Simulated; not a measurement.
# Te3Zr, HSE06 with spin-orbit coupling: a self-consistent calculation at fixed positions

Program: an electronic-structure code (development build), plane waves with its own PAW datasets. The cell is a known structure type with other elements put in, at an estimated volume. It was generated, and needn't be a real material.

## Input

Lengths are in Å, energies in eV and positions fractional. Keys for the starting density, mixing and convergence are left out.

```yaml
crystal:
  lattice:
    - [4.829133, 0.0, 0.0]
    - [0.0, 4.829133, 0.0]
    - [0.0, 0.0, 4.829133]
  atoms:
    - { symbol: Te, position: [0.0, 0.5, 0.5] }
    - { symbol: Te, position: [0.5, 0.0, 0.5] }
    - { symbol: Te, position: [0.5, 0.5, 0.0] }
    - { symbol: Zr, position: [0.0, 0.0, 0.0] }
kpoints:
  mp_grid: { grid: [2, 2, 2], shift: [0, 0, 0] }
magnetization:
  noncollinear: true
  spin_orbit: true
scf:
  occupations: { method: fermi_dirac }
hamiltonian:
  pseudopotentials: { kind: paw_fr }
  xc: hse06
basis:
  ecutwfc: 420
```

## Result

The hybrid ran on the mesh above. Its free energy and density were then corrected to a 4×4×4 mesh, by adding the change that a PBE run showed between the two meshes.

- Free energy: -25130.9818 eV per cell, -6282.7455 eV per atom (its zero depends on the PAW datasets)
- Valence electrons: 60
- k-points at the start of the run: 4
- Spin: spinor wavefunctions, with every site's spin moment under 0.01 μB

Electrons near each atom are the smooth valence density's integral over a sphere (radii in Å: Te 1.40, Zr 1.40). The spheres may overlap, only waves up to 11 Å⁻¹ are summed, and the values aren't ionic charges.

| Atom | Electrons |
|---|---|
| Te 1 | 14.00 |
| Te 2 | 14.00 |
| Te 3 | 14.00 |
| Zr 4 | 9.62 |

Long-wave Fourier components of the smooth valence density, as the integral over the cell of the density times exp(-iG·r), in electrons:

| h k l | d, Å | Re | Im |
|---|---|---|---|
| 0 0 1 | 4.829 | -4.07 | 0.00 |
| 0 1 0 | 4.829 | -4.07 | 0.00 |
| 1 0 0 | 4.829 | -4.07 | 0.00 |
| 0 1 1 | 3.415 | -3.81 | 0.00 |
| 0 1 -1 | 3.415 | -3.81 | 0.00 |
| 1 0 1 | 3.415 | -3.81 | 0.00 |
| 1 0 -1 | 3.415 | -3.81 | 0.00 |
| 1 1 0 | 3.415 | -3.81 | 0.00 |
| 1 -1 0 | 3.415 | -3.81 | 0.00 |
| 1 1 1 | 2.788 | 31.5 | 0.00 |
| 1 1 -1 | 2.788 | 31.5 | 0.00 |
| 1 -1 1 | 2.788 | 31.5 | 0.00 |
| 1 -1 -1 | 2.788 | 31.5 | 0.00 |
| 0 0 2 | 2.415 | 26.9 | 0.00 |

This state isn't known to be the ground state.
